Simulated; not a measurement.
# F5PtCd, a composed functional: a self-consistent calculation at fixed positions

Program: an electronic-structure code (development build), plane waves with its own PAW datasets. The cell is a crystal's, with a point defect. It was generated, and needn't be a real material.

## Input

Lengths are in Å, energies in eV and positions fractional. Keys for the starting density, mixing and convergence are left out.

```yaml
crystal:
  lattice:
    - [5.191712, -0.012161, -0.026358]
    - [-2.606388, 4.483592, 0.008724]
    - [-0.017542, -2.989799, 4.805698]
  atoms:
    - { symbol: F, position: [0.244082, 0.890125, 0.673368] }
    - { symbol: F, position: [0.606704, 0.494326, 0.798559] }
    - { symbol: F, position: [0.758448, 0.113494, 0.305502] }
    - { symbol: F, position: [0.070621, 0.793849, 0.190051] }
    - { symbol: F, position: [0.376408, 0.539354, 0.236097] }
    - { symbol: Pt, position: [0.019923, 0.982481, 0.006829] }
    - { symbol: Cd, position: [0.462408, 0.95843, 0.49777] }
kpoints:
  mp_grid: { grid: [4, 5, 4], shift: [0.0, 0.0, 0.0] }
magnetization:
  spin_polarized: false
scf:
  occupations: { method: fermi_dirac }
  lower_state_search: "off"
hamiltonian:
  pseudopotentials: { kind: paw }
  xc: { exchange: { slater: 0.71, rpbe: 0.29 }, correlation: pbesol }
total_charge: -1
basis:
  ecutwfc: 420
```

## Result

- Free energy: -24359.7303 eV per cell, -3479.9615 eV per atom (its zero depends on the PAW datasets)
- Energy extrapolated to zero smearing: -24359.6470 eV per cell
- Valence electrons: 74
- k-points at the start of the run: 42
- Spin: not polarised

Electrons near each atom are the smooth valence density's integral over a sphere (radii in Å: F 0.96, Pt 1.40, Cd 1.40). The spheres may overlap, only waves up to 11 Å⁻¹ are summed, and the values aren't ionic charges.

| Atom | Electrons |
|---|---|
| F 1 | 7.25 |
| F 2 | 6.69 |
| F 3 | 6.72 |
| F 4 | 6.84 |
| F 5 | 6.82 |
| Pt 6 | 17.26 |
| Cd 7 | 21.29 |

Long-wave Fourier components of the smooth valence density, as its integral over the cell times exp(-iG·r), in electrons:

| h k l | d, Å | Re | Im |
|---|---|---|---|
| 0 0 1 | 4.803 | -2.52 | -7.45 |
| 1 -1 0 | 4.305 | -3.36 | -7.69 |
| 0 1 -1 | 4.278 | -7.49 | 1.69 |
| 1 0 0 | 4.268 | -5.14 | -8.52 |
| 1 0 -1 | 3.822 | 26.9 | 8.20 |
| 1 -1 1 | 3.804 | 43.9 | -3.55 |
| 0 1 0 | 3.799 | 26.4 | 12.3 |
| 1 -1 -1 | 2.823 | 16.0 | -6.57 |
| 0 1 -2 | 2.809 | 16.6 | 4.66 |
| 1 0 1 | 2.794 | 23.0 | -2.80 |
| 2 -1 0 | 2.596 | 9.58 | -4.76 |
| 1 -2 1 | 2.593 | 14.6 | -3.29 |
| 1 1 -1 | 2.583 | 4.71 | 10.8 |
| 1 0 -2 | 2.435 | 11.0 | 3.12 |

This state isn't known to be the ground state.
